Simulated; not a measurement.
# Rb2F6YAg, PBEsol: a self-consistent calculation at fixed positions

Program: an electronic-structure code (development build), plane waves with its own PAW datasets. The cell is a known structure type with other elements put in, at an estimated volume. It was generated, and needn't be a real material.

## Input

Lengths are in Å, energies in eV and positions fractional. Keys for the starting density, mixing and convergence are left out.

```yaml
crystal:
  lattice:
    - [0.0, 4.567646, 4.567646]
    - [4.567646, 0.0, 4.567646]
    - [4.567646, 4.567646, 0.0]
  atoms:
    - { symbol: Rb, position: [0.25, 0.25, 0.25] }
    - { symbol: Rb, position: [0.75, 0.75, 0.75] }
    - { symbol: F, position: [0.78, 0.22, 0.22] }
    - { symbol: F, position: [0.22, 0.78, 0.22] }
    - { symbol: F, position: [0.22, 0.78, 0.78] }
    - { symbol: F, position: [0.78, 0.22, 0.78] }
    - { symbol: F, position: [0.22, 0.22, 0.78] }
    - { symbol: F, position: [0.78, 0.78, 0.22] }
    - { symbol: "Y", position: [0.0, 0.0, 0.0] }
    - { symbol: Ag, position: [0.5, 0.5, 0.5] }
kpoints:
  mp_grid: { grid: [4, 4, 4], shift: [0.0, 0.0, 0.0] }
magnetization:
  spin_polarized: false
scf:
  occupations: { method: gaussian, width: 0.081 }
  lower_state_search: "off"
hamiltonian:
  pseudopotentials: { kind: paw }
  xc: pbesol
total_charge: -1
basis:
  ecutwfc: 420
```

## Result

- Free energy: -22557.2282 eV per cell, -2255.7228 eV per atom (its zero depends on the PAW datasets)
- Energy extrapolated to zero smearing: -22557.2170 eV per cell
- Valence electrons: 91
- k-points at the start of the run: 8
- Spin: not polarised

Electrons near each atom are the smooth valence density's integral over a sphere (radii in Å: Rb 1.40, F 0.96, Y 1.40, Ag 1.40). The spheres may overlap, only waves up to 11 Å⁻¹ are summed, and the values aren't ionic charges.

| Atom | Electrons |
|---|---|
| Rb 1 | 7.46 |
| Rb 2 | 7.46 |
| F 3 | 6.74 |
| F 4 | 6.74 |
| F 5 | 6.74 |
| F 6 | 6.74 |
| F 7 | 6.74 |
| F 8 | 6.74 |
| Y 9 | 9.98 |
| Ag 10 | 17.93 |

Long-wave Fourier components of the smooth valence density, as its integral over the cell times exp(-iG·r), in electrons:

| h k l | d, Å | Re | Im |
|---|---|---|---|
| 0 0 1 | 5.274 | -0.91 | 0.00 |
| 0 1 0 | 5.274 | -0.91 | 0.00 |
| 1 0 0 | 5.274 | -0.91 | 0.00 |
| 1 1 1 | 5.274 | -0.91 | 0.00 |
| 0 1 1 | 4.568 | 24.9 | 0.00 |
| 1 0 1 | 4.568 | 24.9 | 0.00 |
| 1 1 0 | 4.568 | 24.9 | 0.00 |
| 1 2 1 | 3.230 | 18.4 | 0.00 |
| 2 1 1 | 3.230 | 18.4 | 0.00 |
| 0 1 -1 | 3.230 | 18.4 | 0.00 |
| 1 0 -1 | 3.230 | 18.4 | 0.00 |
| 1 1 2 | 3.230 | 18.4 | 0.00 |
| 1 -1 0 | 3.230 | 18.4 | 0.00 |
| 0 1 2 | 2.754 | -8.73 | 0.00 |

This state isn't known to be the ground state.
